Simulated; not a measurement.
# Pd2Tm2, r2SCAN: a self-consistent calculation at fixed positions

Program: an electronic-structure code (development build), plane waves with its own PAW datasets. The cell is a slab in vacuum. It was generated, and needn't be a real material.

## Input

Lengths are in Å, energies in eV and positions fractional. Keys for the starting density, mixing and convergence are left out.

```yaml
crystal:
  lattice:
    - [3.439523, 0.0, 0.0]
    - [0.004351, 3.436193, 0.0]
    - [0.0, 0.0, 21.77500399]
  atoms:
    - { symbol: Pd, position: [0.035407, 0.996917, 0.39035584], spin: 1.0 }
    - { symbol: Pd, position: [0.950195, 0.058655, 0.53281023], spin: 1.0 }
    - { symbol: Tm, position: [0.521806, 0.481601, 0.45934313], spin: 2.0 }
    - { symbol: Tm, position: [0.485854, 0.568791, 0.60964416], spin: 2.0 }
kpoints:
  mp_grid: { grid: [5, 5, 1], shift: [0.5, 0.5, 0.0] }
magnetization:
  spin_polarized: true
scf:
  occupations: { method: fermi_dirac }
hamiltonian:
  pseudopotentials: { kind: paw }
  xc: r2scan
efield:
  axis: 3
  dipole_correction: true
basis:
  ecutwfc: 500
```

## Result

- Free energy: -39818.3894 eV per cell, -9954.5973 eV per atom (its zero depends on the PAW datasets)
- Energy extrapolated to zero smearing: -39818.2944 eV per cell
- Valence electrons: 82
- k-points at the start of the run: 13
- Spin: collinear
- Total spin moment of the cell: about 3.5 μB

Electrons near each atom are the smooth valence density's integral over a sphere (radii in Å: Pd 1.40, Tm 1.40). The spheres may overlap, only waves up to 11 Å⁻¹ are summed, and the values aren't ionic charges. The spin moments are the program's own, from other spheres that don't overlap.

| Atom | Electrons | Spin moment, μB |
|---|---|---|
| Pd 1 | 17.22 | 0.02 |
| Pd 2 | 17.46 | 0.02 |
| Tm 3 | 20.93 | 1.72 |
| Tm 4 | 20.81 | 1.51 |

Long-wave Fourier components of the smooth valence density, as its integral over the cell times exp(-iG·r), in electrons:

| h k l | d, Å | Re | Im |
|---|---|---|---|
| 0 0 1 | 21.775 | -70.9 | 1.01 |
| 0 0 2 | 10.887 | 42.8 | -0.79 |
| 0 0 3 | 7.258 | -11.0 | -1.02 |
| 0 0 4 | 5.444 | -11.8 | 3.79 |
| 0 0 5 | 4.355 | 18.9 | -6.52 |
| 0 0 6 | 3.629 | -12.1 | 8.11 |
| 1 0 0 | 3.439 | -8.57 | 1.97 |
| 0 1 0 | 3.436 | -7.06 | 0.67 |
| 1 0 1 | 3.397 | 6.27 | -14.5 |
| 1 0 -1 | 3.397 | 8.44 | 8.98 |
| 0 1 1 | 3.394 | 2.43 | -10.2 |
| 0 1 -1 | 3.394 | 10.1 | 11.9 |
| 1 0 2 | 3.280 | -2.40 | 19.9 |
| 1 0 -2 | 3.280 | -5.87 | -10.6 |

This state isn't known to be the ground state. An open f shell has many self-consistent states, and a run often ends in a higher one.
